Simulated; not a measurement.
# Eu2Nb2O6, a composed functional: a self-consistent calculation at fixed positions

Program: an electronic-structure code (development build), plane waves with its own PAW datasets. The cell is strained, with displaced atoms. It was generated, and needn't be a real material.

## Input

Lengths are in Å, energies in eV and positions fractional. Keys for the starting density, mixing and convergence are left out.

```yaml
crystal:
  lattice:
    - [-2.79444, 4.028916, 2.792402]
    - [5.552954, -0.013303, -0.017092]
    - [2.775636, 4.018103, -2.795916]
  atoms:
    - { symbol: Eu, position: [0.253531, 0.008391, 0.213867] }
    - { symbol: Eu, position: [0.752909, 0.018642, 0.72578] }
    - { symbol: Nb, position: [0.492352, 0.507728, 0.50314] }
    - { symbol: Nb, position: [0.017315, 0.52224, 0.001022] }
    - { symbol: O, position: [0.713918, 0.454491, 0.760696] }
    - { symbol: O, position: [0.279987, 0.523258, 0.238157] }
    - { symbol: O, position: [0.18855, 0.473106, 0.742266] }
    - { symbol: O, position: [0.761041, 0.995563, 0.284357] }
    - { symbol: O, position: [0.764918, 0.494737, 0.284958] }
    - { symbol: O, position: [0.217919, 0.997628, 0.727043] }
kpoints:
  mp_grid: { grid: [4, 5, 4], shift: [0.0, 0.5, 0.0] }
magnetization:
  spin_polarized: false
scf:
  occupations: { method: fermi_dirac }
  lower_state_search: "off"
hamiltonian:
  pseudopotentials: { kind: paw }
  xc: { exchange: b88, correlation: lyp }
basis:
  ecutwfc: 420
```

## Result

- Free energy: -30121.0074 eV per cell, -3012.1007 eV per atom (its zero depends on the PAW datasets)
- Energy extrapolated to zero smearing: -30120.5136 eV per cell
- Valence electrons: 96
- k-points at the start of the run: 42
- Spin: not polarised

Electrons near each atom are the smooth valence density's integral over a sphere (radii in Å: Eu 1.40, Nb 1.40, O 0.95). The spheres may overlap, only waves up to 11 Å⁻¹ are summed, and the values aren't ionic charges.

| Atom | Electrons |
|---|---|
| Eu 1 | 14.79 |
| Eu 2 | 14.80 |
| Nb 3 | 12.45 |
| Nb 4 | 12.25 |
| O 5 | 5.78 |
| O 6 | 5.82 |
| O 7 | 5.83 |
| O 8 | 5.82 |
| O 9 | 5.81 |
| O 10 | 5.85 |

Long-wave Fourier components of the smooth valence density, as its integral over the cell times exp(-iG·r), in electrons:

| h k l | d, Å | Re | Im |
|---|---|---|---|
| 0 0 1 | 4.582 | -1.63 | 0.51 |
| 1 -1 0 | 4.580 | -1.35 | 0.53 |
| 1 0 0 | 4.579 | 1.68 | -1.00 |
| 0 1 1 | 4.560 | 3.72 | 1.07 |
| 1 0 1 | 4.024 | 2.94 | -4.21 |
| 1 -1 -1 | 3.945 | -3.98 | -3.24 |
| 0 1 0 | 3.921 | -3.45 | -1.92 |
| 2 -1 0 | 2.821 | -22.9 | -0.91 |
| 1 -1 1 | 2.814 | -21.7 | -5.28 |
| 0 1 2 | 2.813 | -21.2 | -3.29 |
| 1 1 1 | 2.803 | -21.9 | 0.08 |
| 1 0 -1 | 2.786 | 21.5 | -6.75 |
| 1 -2 -1 | 2.776 | 21.5 | -0.44 |
| 2 -1 1 | 2.420 | -1.63 | 0.97 |

A later search on this cell and these settings reached a state 11 meV per atom lower, so the state above isn't the ground state.
